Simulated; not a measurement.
# AuCl4Tl2, a composed functional: a self-consistent calculation at fixed positions

Program: an electronic-structure code (development build), plane waves with its own PAW datasets. The cell is a known structure type with other elements put in, then strained and with its atoms displaced. It was generated, and needn't be a real material.

## Input

Lengths are in Å, energies in eV and positions fractional. Keys for the starting density, mixing and convergence are left out.

```yaml
crystal:
  lattice:
    - [7.395577, -0.040537, 0.00561]
    - [-0.040537, 7.307592, 0.007965]
    - [0.003354, 0.004762, 4.389605]
  atoms:
    - { symbol: Au, position: [0.016392, 0.975886, 0.050579] }
    - { symbol: Cl, position: [0.202394, 0.197324, 0.000657] }
    - { symbol: Cl, position: [0.773147, 0.236232, 0.974111] }
    - { symbol: Cl, position: [0.743823, 0.796688, 0.998775] }
    - { symbol: Cl, position: [0.207849, 0.758626, 0.040406] }
    - { symbol: Tl, position: [0.9879, 0.506683, 0.440041] }
    - { symbol: Tl, position: [0.502236, 0.999504, 0.491028] }
kpoints:
  mp_grid: { grid: [1, 2, 3], shift: [0, 0, 0] }
magnetization:
  spin_polarized: false
scf:
  occupations: { method: fermi_dirac, width: 0.095 }
hamiltonian:
  pseudopotentials: { kind: paw }
  xc: { exchange: pbesol, correlation: pbesol, exx: { coeff: 0.088 } }
basis:
  ecutwfc: 420
```

## Result

The hybrid ran on the mesh above. Its free energy and density were then corrected to a 3×3×4 mesh, by adding the change that a PBEsol run showed between the two meshes.

- Free energy: -39896.7872 eV per cell, -5699.5410 eV per atom (its zero depends on the PAW datasets)
- Valence electrons: 73
- k-points at the start of the run: 4
- Spin: not polarised

Electrons near each atom are the smooth valence density's integral over a sphere (radii in Å: Au 1.40, Cl 1.28, Tl 1.40). The spheres may overlap, only waves up to 11 Å⁻¹ are summed, and the values aren't ionic charges.

| Atom | Electrons |
|---|---|
| Au 1 | 18.22 |
| Cl 2 | 6.40 |
| Cl 3 | 6.13 |
| Cl 4 | 6.20 |
| Cl 5 | 6.38 |
| Tl 6 | 11.09 |
| Tl 7 | 11.08 |

Long-wave Fourier components of the smooth valence density, as its integral over the cell times exp(-iG·r), in electrons:

| h k l | d, Å | Re | Im |
|---|---|---|---|
| 1 0 0 | 7.395 | 21.4 | -0.24 |
| 0 1 0 | 7.307 | 21.8 | 3.15 |
| 1 -1 0 | 5.227 | -4.80 | -3.86 |
| 1 1 0 | 5.169 | -3.28 | -0.54 |
| 0 0 1 | 4.390 | 16.4 | -9.01 |
| 1 0 1 | 3.777 | 14.4 | -8.65 |
| 1 0 -1 | 3.772 | 18.6 | 5.45 |
| 0 1 1 | 3.767 | 18.3 | -0.05 |
| 0 1 -1 | 3.759 | 13.0 | 3.16 |
| 2 0 0 | 3.698 | 13.5 | -5.59 |
| 0 2 0 | 3.654 | 13.4 | 2.81 |
| 1 -1 -1 | 3.362 | 28.6 | -1.19 |
| 1 -1 1 | 3.361 | 24.9 | -1.76 |
| 1 1 1 | 3.350 | 27.8 | -1.10 |

This state isn't known to be the ground state.
